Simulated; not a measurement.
# SnCsCl3, PBE: a self-consistent calculation at fixed positions

Program: an electronic-structure code (development build), plane waves with its own PAW datasets. The cell is strained, with displaced atoms. It was generated, and needn't be a real material.

## Input

Lengths are in Å, energies in eV and positions fractional. Keys for the starting density, mixing and convergence are left out.

```yaml
crystal:
  lattice:
    - [5.666169, -0.020836, -0.175483]
    - [-0.020836, 5.533163, -0.064136]
    - [-0.175483, -0.064136, 5.511814]
  atoms:
    - { symbol: Sn, position: [0.548891, 0.469654, 0.495345] }
    - { symbol: Cs, position: [0.050678, 0.998299, 0.035629] }
    - { symbol: Cl, position: [0.501603, 0.51162, 0.949787] }
    - { symbol: Cl, position: [0.043261, 0.556665, 0.481093] }
    - { symbol: Cl, position: [0.472934, 0.963359, 0.504887] }
kpoints:
  mp_grid: { grid: [3, 3, 3], shift: [0.5, 0.0, 0.5] }
magnetization:
  spin_polarized: false
scf:
  occupations: { method: fermi_dirac }
  lower_state_search: "off"
hamiltonian:
  pseudopotentials: { kind: paw }
  xc: pbe
basis:
  ecutwfc: 420
```

## Result

- Free energy: -14940.5026 eV per cell, -2988.1005 eV per atom (its zero depends on the PAW datasets)
- Energy extrapolated to zero smearing: -14940.5026 eV per cell
- Valence electrons: 44
- k-points at the start of the run: 14
- Spin: not polarised

Electrons near each atom are the smooth valence density's integral over a sphere (radii in Å: Sn 1.40, Cs 1.40, Cl 1.28). The spheres may overlap, only waves up to 11 Å⁻¹ are summed, and the values aren't ionic charges.

| Atom | Electrons |
|---|---|
| Sn 1 | 11.99 |
| Cs 2 | 6.68 |
| Cl 3 | 6.22 |
| Cl 4 | 6.19 |
| Cl 5 | 6.20 |

Long-wave Fourier components of the smooth valence density, as the integral over the cell of the density times exp(-iG·r), in electrons:

| h k l | d, Å | Re | Im |
|---|---|---|---|
| 1 0 0 | 5.658 | -11.0 | -1.03 |
| 0 1 0 | 5.532 | -10.6 | 1.70 |
| 0 0 1 | 5.503 | -11.4 | -0.45 |
| 1 0 -1 | 4.075 | 9.69 | 0.66 |
| 1 -1 0 | 3.972 | 8.14 | -6.04 |
| 0 1 -1 | 3.948 | 9.32 | 1.02 |
| 1 1 0 | 3.938 | 10.5 | -1.95 |
| 0 1 1 | 3.856 | 9.14 | -1.96 |
| 1 0 1 | 3.826 | 8.59 | -4.96 |
| 1 1 -1 | 3.299 | 5.23 | -1.64 |
| 1 -1 -1 | 3.263 | 7.79 | 2.76 |
| 1 -1 1 | 3.180 | 6.37 | 3.93 |
| 1 1 1 | 3.115 | 4.78 | -0.54 |
| 2 0 0 | 2.829 | 17.5 | -6.73 |

This state isn't known to be the ground state.
